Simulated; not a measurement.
# V, PBE: a self-consistent calculation at fixed positions

Program: an electronic-structure code (development build), plane waves with its own PAW datasets. The system is an isolated atom, molecule or cluster in a periodic box.

## Input

Lengths are in Å, energies in eV and positions fractional. Keys for the starting density, mixing and convergence are left out.

```yaml
crystal:
  lattice:
    - [11.620011, 0.0, 0.0]
    - [0.0, 10.35627, 0.0]
    - [0.0, 0.0, 11.888725]
  atoms:
    - { symbol: V, position: [0.918005, 0.573793, 0.588642] }
kpoints:
  mp_grid: { grid: [1, 1, 1], shift: [0.0, 0.0, 0.0] }
magnetization:
  spin_polarized: false
scf:
  occupations: { method: fermi_dirac }
  lower_state_search: "off"
hamiltonian:
  pseudopotentials: { kind: paw }
  xc: pbe
basis:
  ecutwfc: 420
```

## Result

- Free energy: -2904.7609 eV per cell, -2904.7609 eV per atom (its zero depends on the PAW datasets)
- Energy extrapolated to zero smearing: -2904.4007 eV per cell
- Valence electrons: 13
- k-points at the start of the run: 1
- Spin: not polarised

Electrons near each atom are the smooth valence density's integral over a sphere (radii in Å: V 1.40). The spheres may overlap, only waves up to 11 Å⁻¹ are summed, and the values aren't ionic charges.

| Atom | Electrons |
|---|---|
| V 1 | 11.43 |

Long-wave Fourier components of the smooth valence density, as its integral over the cell times exp(-iG·r), in electrons:

| h k l | d, Å | Re | Im |
|---|---|---|---|
| 0 0 1 | 11.889 | -10.6 | 6.59 |
| 1 0 0 | 11.620 | 10.8 | 6.13 |
| 0 1 0 | 10.356 | -11.0 | 5.51 |
| 1 0 1 | 8.310 | -12.0 | 0.50 |
| 1 0 -1 | 8.310 | -5.73 | -10.5 |
| 0 1 1 | 7.809 | 6.20 | -10.1 |
| 0 1 -1 | 7.809 | 11.8 | 1.10 |
| 1 1 0 | 7.731 | -11.8 | -0.61 |
| 1 -1 0 | 7.731 | -6.61 | -9.82 |
| 1 1 1 | 6.481 | 10.0 | -5.53 |
| 1 1 -1 | 6.481 | 9.37 | 6.53 |
| 1 -1 1 | 6.481 | 10.4 | 4.68 |
| 1 -1 -1 | 6.481 | 0.40 | 11.4 |
| 0 0 2 | 5.944 | 4.94 | -10.0 |

This state isn't known to be the ground state.
